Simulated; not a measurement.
# NdSi2Mn2, PBE +U: a self-consistent calculation at fixed positions

Program: an electronic-structure code (development build), plane waves with its own PAW datasets. The cell is a known structure type with other elements put in, at an estimated volume. It was generated, and needn't be a real material.

## Input

Lengths are in Å, energies in eV and positions fractional. Keys for the starting density, mixing and convergence are left out.

```yaml
crystal:
  lattice:
    - [0.0, 4.07577136, 0.0]
    - [4.07577136, 0.0, 0.0]
    - [2.03788619, 2.03788619, -5.31796445]
  atoms:
    - { symbol: Nd, position: [0.0, 0.0, 0.0], spin: 3.0 }
    - { symbol: Si, position: [0.386, 0.386, 0.228], spin: 0.0 }
    - { symbol: Si, position: [0.614, 0.614, 0.772], spin: 0.0 }
    - { symbol: Mn, position: [0.75, 0.25, 0.5], spin: -4.5 }
    - { symbol: Mn, position: [0.25, 0.75, 0.5], spin: 4.5 }
kpoints:
  mp_grid: { grid: [5, 5, 4], shift: [0.0, 0.0, 0.5] }
magnetization:
  spin_polarized: true
scf:
  occupations: { method: cold, width: 0.1448 }
hamiltonian:
  pseudopotentials: { kind: paw }
  xc: pbe
  hubbard:
    projectors: all-electron-ortho-atomic
    sites: [{ species: Nd, l: f, u_eff: 5.65 }]
basis:
  ecutwfc: 420
```

## Result

- Free energy: -16402.0855 eV per cell, -3280.4171 eV per atom (its zero depends on the PAW datasets)
- Energy extrapolated to zero smearing: -16402.0808 eV per cell
- Valence electrons: 52
- k-points at the start of the run: 50 (the crystal's symmetry wasn't imposed)
- Spin: collinear
- Total spin moment of the cell: about 3.1 μB

Electrons near each atom are the smooth valence density's integral over a sphere (radii in Å: Nd 1.40, Si 1.40, Mn 1.40). The spheres may overlap, only waves up to 11 Å⁻¹ are summed, and the values aren't ionic charges. The spin moments are the program's own, from other spheres that don't overlap.

| Atom | Electrons | Spin moment, μB |
|---|---|---|
| Nd 1 | 11.48 | 3.03 |
| Si 2 | 3.61 | -0.01 |
| Si 3 | 3.61 | -0.01 |
| Mn 4 | 14.46 | -2.84 |
| Mn 5 | 14.46 | 2.85 |

Eigenvalues of the Hubbard occupation matrices (spin up; spin down):

- Nd 1 4f: 0.01 0.01 0.01 0.02 1.00 1.00 1.00; 0.00 0.00 0.00 0.01 0.01 0.01 0.01

Long-wave Fourier components of the smooth valence density, as its integral over the cell times exp(-iG·r), in electrons:

| h k l | d, Å | Re | Im |
|---|---|---|---|
| 0 0 1 | 5.318 | -15.0 | 0.00 |
| 0 1 1 | 3.806 | 5.59 | 0.00 |
| 1 0 1 | 3.806 | 5.60 | 0.00 |
| 0 1 0 | 3.806 | 5.60 | 0.00 |
| 1 0 0 | 3.806 | 5.60 | 0.00 |
| 1 -1 0 | 2.882 | -12.2 | 0.00 |
| 1 1 1 | 2.882 | -12.2 | 0.00 |
| 0 1 2 | 2.675 | 6.35 | -0.01 |
| 1 0 2 | 2.675 | 6.35 | 0.00 |
| 0 1 -1 | 2.675 | 6.35 | 0.01 |
| 1 0 -1 | 2.675 | 6.35 | 0.00 |
| 0 0 2 | 2.659 | 23.1 | 0.00 |
| 1 1 2 | 2.534 | 23.6 | 0.00 |
| 1 -1 1 | 2.534 | 23.6 | 0.00 |

A later search on this cell and these settings reached a lower state, so the state above isn't the ground state. An open f shell has many self-consistent states, and a run often ends in a higher one.
